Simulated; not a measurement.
# OsF6K, a composed functional: a self-consistent calculation at fixed positions

Program: an electronic-structure code (development build), plane waves with its own PAW datasets. The cell is strained, with displaced atoms. It was generated, and needn't be a real material.

## Input

Lengths are in Å, energies in eV and positions fractional. Keys for the starting density, mixing and convergence are left out.

```yaml
crystal:
  lattice:
    - [5.280233, -0.07235, -0.022512]
    - [-0.731743, 4.831335, -0.01448]
    - [-0.671813, -0.696886, 4.844515]
  atoms:
    - { symbol: Os, position: [0.00796, 0.00501, 0.01095] }
    - { symbol: F, position: [0.713306, 0.770406, 0.100807] }
    - { symbol: F, position: [0.103202, 0.721405, 0.77346] }
    - { symbol: F, position: [0.783431, 0.091165, 0.722578] }
    - { symbol: F, position: [0.277707, 0.212065, 0.890421] }
    - { symbol: F, position: [0.902591, 0.279254, 0.204593] }
    - { symbol: F, position: [0.221586, 0.9255, 0.275061] }
    - { symbol: K, position: [0.499151, 0.508511, 0.499605] }
kpoints:
  mp_grid: { grid: [2, 2, 2], shift: [0, 0, 0] }
magnetization:
  spin_polarized: false
scf:
  occupations: { method: fermi_dirac }
hamiltonian:
  pseudopotentials: { kind: paw }
  xc:
    exchange: pbe
    correlation: pbe
    exx: { coeff: 0.302, omega: 0.292 }
basis:
  ecutwfc: 420
```

## Result

The hybrid ran on the mesh above. Its free energy and density were then corrected to a 4×4×4 mesh, by adding the change that a PBE run showed between the two meshes.

- Free energy: -17771.5990 eV per cell, -2221.4499 eV per atom (its zero depends on the PAW datasets)
- Valence electrons: 67
- k-points at the start of the run: 8
- Spin: not polarised

Electrons near each atom are the smooth valence density's integral over a sphere (radii in Å: Os 1.40, F 0.96, K 1.40). The spheres may overlap, only waves up to 11 Å⁻¹ are summed, and the values aren't ionic charges.

| Atom | Electrons |
|---|---|
| Os 1 | 16.65 |
| F 2 | 6.78 |
| F 3 | 6.78 |
| F 4 | 6.80 |
| F 5 | 6.83 |
| F 6 | 6.85 |
| F 7 | 6.88 |
| K 8 | 7.78 |

Long-wave Fourier components of the smooth valence density, as the integral over the cell of the density times exp(-iG·r), in electrons:

| h k l | d, Å | Re | Im |
|---|---|---|---|
| 1 0 0 | 5.141 | 15.8 | -0.89 |
| 0 0 1 | 4.839 | 16.1 | -0.28 |
| 0 1 0 | 4.768 | 16.3 | -0.41 |
| 1 -1 0 | 3.867 | 15.4 | -0.11 |
| 1 0 -1 | 3.848 | 13.9 | 0.33 |
| 0 1 -1 | 3.679 | 14.1 | -0.43 |
| 1 0 1 | 3.270 | 17.1 | -0.24 |
| 1 1 0 | 3.215 | 15.4 | -2.50 |
| 0 1 1 | 3.170 | 15.5 | -1.39 |
| 1 -1 -1 | 3.023 | 11.1 | 1.01 |
| 1 -1 1 | 3.019 | 10.4 | -1.29 |
| 1 1 -1 | 2.966 | 12.5 | -1.85 |
| 2 0 0 | 2.571 | -3.64 | -1.06 |
| 1 1 1 | 2.460 | -20.8 | -1.58 |

This state isn't known to be the ground state.
